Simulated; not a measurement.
# Se4ZnAl2, PBE0: a self-consistent calculation at fixed positions

Program: an electronic-structure code (development build), plane waves with its own PAW datasets. The cell is a known structure type with other elements put in, at an estimated volume. It was generated, and needn't be a real material.

## Input

Lengths are in Å, energies in eV and positions fractional. Keys for the starting density, mixing and convergence are left out.

```yaml
crystal:
  lattice:
    - [3.807976, 0.0, 0.0]
    - [-1.903988, 3.297806, 0.0]
    - [-1.903988, 1.099269, 12.21849]
  atoms:
    - { symbol: Se, position: [0.459, 0.541, 0.377] }
    - { symbol: Se, position: [0.294, 0.706, 0.882] }
    - { symbol: Se, position: [0.872, 0.128, 0.616] }
    - { symbol: Se, position: [0.04, 0.96, 0.12] }
    - { symbol: Zn, position: [0.396, 0.604, 0.188] }
    - { symbol: Al, position: [0.166, 0.834, 0.498] }
    - { symbol: Al, position: [0.937, 0.063, 0.811] }
kpoints:
  mp_grid: { grid: [3, 3, 1], shift: [0, 0, 0] }
magnetization:
  spin_polarized: false
scf:
  occupations: { method: fermi_dirac }
hamiltonian:
  pseudopotentials: { kind: paw }
  xc: pbe0
basis:
  ecutwfc: 420
```

## Result

The hybrid ran on the mesh above. Its free energy and density were then corrected to a 6×6×2 mesh, by adding the change that a PBE run showed between the two meshes.

- Free energy: -26282.3506 eV per cell, -3754.6215 eV per atom (its zero depends on the PAW datasets)
- Valence electrons: 82
- k-points at the start of the run: 4
- Spin: not polarised

Electrons near each atom are the smooth valence density's integral over a sphere (radii in Å: Se 1.40, Zn 1.40, Al 1.40). The spheres may overlap, only waves up to 11 Å⁻¹ are summed, and the values aren't ionic charges.

| Atom | Electrons |
|---|---|
| Se 1 | 15.15 |
| Se 2 | 15.26 |
| Se 3 | 15.19 |
| Se 4 | 15.26 |
| Zn 5 | 11.66 |
| Al 6 | 1.92 |
| Al 7 | 2.30 |

Long-wave Fourier components of the smooth valence density, as its integral over the cell times exp(-iG·r), in electrons:

| h k l | d, Å | Re | Im |
|---|---|---|---|
| 0 0 1 | 12.219 | 2.86 | -9.11 |
| 0 0 2 | 6.109 | -2.95 | -6.36 |
| 0 0 3 | 4.073 | -10.8 | 4.40 |
| 0 1 0 | 3.284 | -1.15 | 14.3 |
| 1 -1 -1 | 3.284 | -1.15 | 14.3 |
| 1 0 0 | 3.284 | -1.15 | -14.3 |
| 0 1 1 | 3.246 | 12.3 | 26.0 |
| 1 0 -1 | 3.246 | 12.3 | -26.0 |
| 1 -1 0 | 3.246 | 12.3 | 26.0 |
| 0 1 -1 | 3.103 | -1.97 | 5.45 |
| 1 0 1 | 3.103 | -1.97 | -5.45 |
| 1 -1 -2 | 3.103 | -1.96 | 5.45 |
| 0 0 4 | 3.055 | -43.0 | 6.74 |
| 0 1 2 | 3.007 | -9.07 | -29.6 |

This state isn't known to be the ground state.
